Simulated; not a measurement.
# O8As4Rb4Ag, PBE: a self-consistent calculation at fixed positions

Program: an electronic-structure code (development build), plane waves with its own PAW datasets. The cell is a crystal's, with a point defect. It was generated, and needn't be a real material.

## Input

Lengths are in Å, energies in eV and positions fractional. Keys for the starting density, mixing and convergence are left out.

```yaml
crystal:
  lattice:
    - [7.397088, -0.048844, -0.052608]
    - [-0.05189, 7.972489, -0.041612]
    - [-0.039011, -0.029046, 5.46735]
  atoms:
    - { symbol: O, position: [0.270644, 0.041152, 0.257572] }
    - { symbol: O, position: [0.734796, 0.963187, 0.765446] }
    - { symbol: O, position: [0.257589, 0.462949, 0.791813] }
    - { symbol: O, position: [0.733746, 0.548172, 0.23008] }
    - { symbol: As, position: [0.155591, 0.85394, 0.256481] }
    - { symbol: As, position: [0.863181, 0.151831, 0.752191] }
    - { symbol: As, position: [0.150458, 0.634803, 0.7249] }
    - { symbol: As, position: [0.826435, 0.36175, 0.225791] }
    - { symbol: Rb, position: [0.36532, 0.38645, 0.254735] }
    - { symbol: Rb, position: [0.657014, 0.608442, 0.742007] }
    - { symbol: Rb, position: [0.370653, 0.100754, 0.744856] }
    - { symbol: Rb, position: [0.648512, 0.892857, 0.247614] }
    - { symbol: O, position: [0.268076, 0.769692, 0.992892] }
    - { symbol: O, position: [0.747337, 0.234446, 0.496738] }
    - { symbol: O, position: [0.726262, 0.260635, 0.011141] }
    - { symbol: O, position: [0.2675, 0.763243, 0.503275] }
    - { symbol: Ag, position: [0.951987, 0.640667, 0.351797] }
kpoints:
  mp_grid: { grid: [3, 3, 4], shift: [0.5, 0.5, 0.0] }
magnetization:
  spin_polarized: false
scf:
  occupations: { method: fermi_dirac }
  lower_state_search: "off"
hamiltonian:
  pseudopotentials: { kind: paw }
  xc: pbe
basis:
  ecutwfc: 420
```

## Result

- Free energy: -44621.2699 eV per cell, -2624.7806 eV per atom (its zero depends on the PAW datasets)
- Energy extrapolated to zero smearing: -44621.1941 eV per cell
- Valence electrons: 163
- k-points at the start of the run: 19
- Spin: not polarised

Electrons near each atom are the smooth valence density's integral over a sphere (radii in Å: O 0.95, As 1.40, Rb 1.40, Ag 1.40). The spheres may overlap, only waves up to 11 Å⁻¹ are summed, and the values aren't ionic charges.

| Atom | Electrons |
|---|---|
| O 1 | 5.73 |
| O 2 | 5.67 |
| O 3 | 5.79 |
| O 4 | 5.95 |
| As 5 | 15.77 |
| As 6 | 14.96 |
| As 7 | 15.44 |
| As 8 | 16.35 |
| Rb 9 | 7.48 |
| Rb 10 | 7.50 |
| Rb 11 | 7.49 |
| Rb 12 | 7.50 |
| O 13 | 5.72 |
| O 14 | 5.78 |
| O 15 | 5.95 |
| O 16 | 5.86 |
| Ag 17 | 18.74 |

Long-wave Fourier components of the smooth valence density, as its integral over the cell times exp(-iG·r), in electrons:

| h k l | d, Å | Re | Im |
|---|---|---|---|
| 0 1 0 | 7.972 | -11.0 | 13.6 |
| 1 0 0 | 7.396 | 24.5 | 6.32 |
| 0 0 1 | 5.467 | -8.52 | -13.6 |
| 1 -1 0 | 5.458 | -43.0 | -18.1 |
| 1 1 0 | 5.386 | 21.1 | 7.30 |
| 0 1 -1 | 4.531 | -6.27 | -17.9 |
| 0 1 1 | 4.486 | 13.6 | -2.88 |
| 1 0 -1 | 4.427 | -14.9 | 9.68 |
| 1 0 1 | 4.366 | -4.74 | -7.80 |
| 0 2 0 | 3.986 | -10.3 | -13.2 |
| 1 1 -1 | 3.871 | 27.7 | -14.6 |
| 1 -1 -1 | 3.869 | 46.5 | 4.70 |
| 1 -1 1 | 3.856 | -38.6 | 11.8 |
| 1 1 1 | 3.803 | -13.7 | 0.50 |

This state isn't known to be the ground state.
